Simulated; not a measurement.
# K2Sb2O6, PBE: a self-consistent calculation at fixed positions

Program: an electronic-structure code (development build), plane waves with its own PAW datasets. The cell is strained, with displaced atoms. It was generated, and needn't be a real material.

## Input

Lengths are in Å, energies in eV and positions fractional. Keys for the starting density, mixing and convergence are left out.

```yaml
crystal:
  lattice:
    - [2.084724, -4.874869, -0.001857]
    - [2.093871, -1.988969, -4.45091]
    - [4.659454, 4.878431, -0.009689]
  atoms:
    - { symbol: K, position: [0.700148, 0.65339, 0.076015] }
    - { symbol: K, position: [0.289062, 0.366515, 0.935465] }
    - { symbol: Sb, position: [0.315641, 0.826275, 0.484755] }
    - { symbol: Sb, position: [0.66865, 0.193855, 0.514814] }
    - { symbol: O, position: [0.724506, 0.760463, 0.648971] }
    - { symbol: O, position: [0.131898, 0.126175, 0.687746] }
    - { symbol: O, position: [0.437495, 0.494975, 0.66568] }
    - { symbol: O, position: [0.223369, 0.252093, 0.343892] }
    - { symbol: O, position: [0.869873, 0.920326, 0.326456] }
    - { symbol: O, position: [0.582006, 0.498865, 0.344782] }
kpoints:
  mp_grid: { grid: [5, 4, 3], shift: [0.5, 0.5, 0.5] }
magnetization:
  spin_polarized: false
scf:
  occupations: { method: fermi_dirac }
  lower_state_search: "off"
hamiltonian:
  pseudopotentials: { kind: paw }
  xc: pbe
basis:
  ecutwfc: 420
```

## Result

- Free energy: -19445.2451 eV per cell, -1944.5245 eV per atom (its zero depends on the PAW datasets)
- Energy extrapolated to zero smearing: -19445.2451 eV per cell
- Valence electrons: 84
- k-points at the start of the run: 30
- Spin: not polarised

Electrons near each atom are the smooth valence density's integral over a sphere (radii in Å: K 1.40, Sb 1.40, O 0.95). The spheres may overlap, only waves up to 11 Å⁻¹ are summed, and the values aren't ionic charges.

| Atom | Electrons |
|---|---|
| K 1 | 7.99 |
| K 2 | 8.00 |
| Sb 3 | 14.22 |
| Sb 4 | 14.10 |
| O 5 | 5.74 |
| O 6 | 5.64 |
| O 7 | 5.88 |
| O 8 | 5.67 |
| O 9 | 5.73 |
| O 10 | 5.92 |

Long-wave Fourier components of the smooth valence density, as its integral over the cell times exp(-iG·r), in electrons:

| h k l | d, Å | Re | Im |
|---|---|---|---|
| 0 0 1 | 6.005 | -28.9 | -0.22 |
| 1 1 0 | 4.452 | 6.30 | -1.93 |
| 1 0 -1 | 4.451 | 2.49 | 0.73 |
| 0 1 0 | 4.448 | -1.36 | -1.55 |
| 0 1 1 | 4.099 | -10.5 | 0.38 |
| 1 1 -1 | 4.090 | -18.9 | 1.86 |
| 1 0 0 | 4.087 | -15.2 | -0.05 |
| 1 0 -2 | 3.219 | -21.2 | -2.50 |
| 1 1 1 | 3.218 | -17.3 | 0.52 |
| 0 1 -1 | 3.210 | -14.2 | 1.42 |
| 0 0 2 | 3.002 | 10.8 | 0.21 |
| 0 1 2 | 2.840 | 9.18 | 1.38 |
| 1 1 -2 | 2.833 | 12.2 | -0.37 |
| 1 0 1 | 2.831 | 11.1 | -1.90 |

This state isn't known to be the ground state.
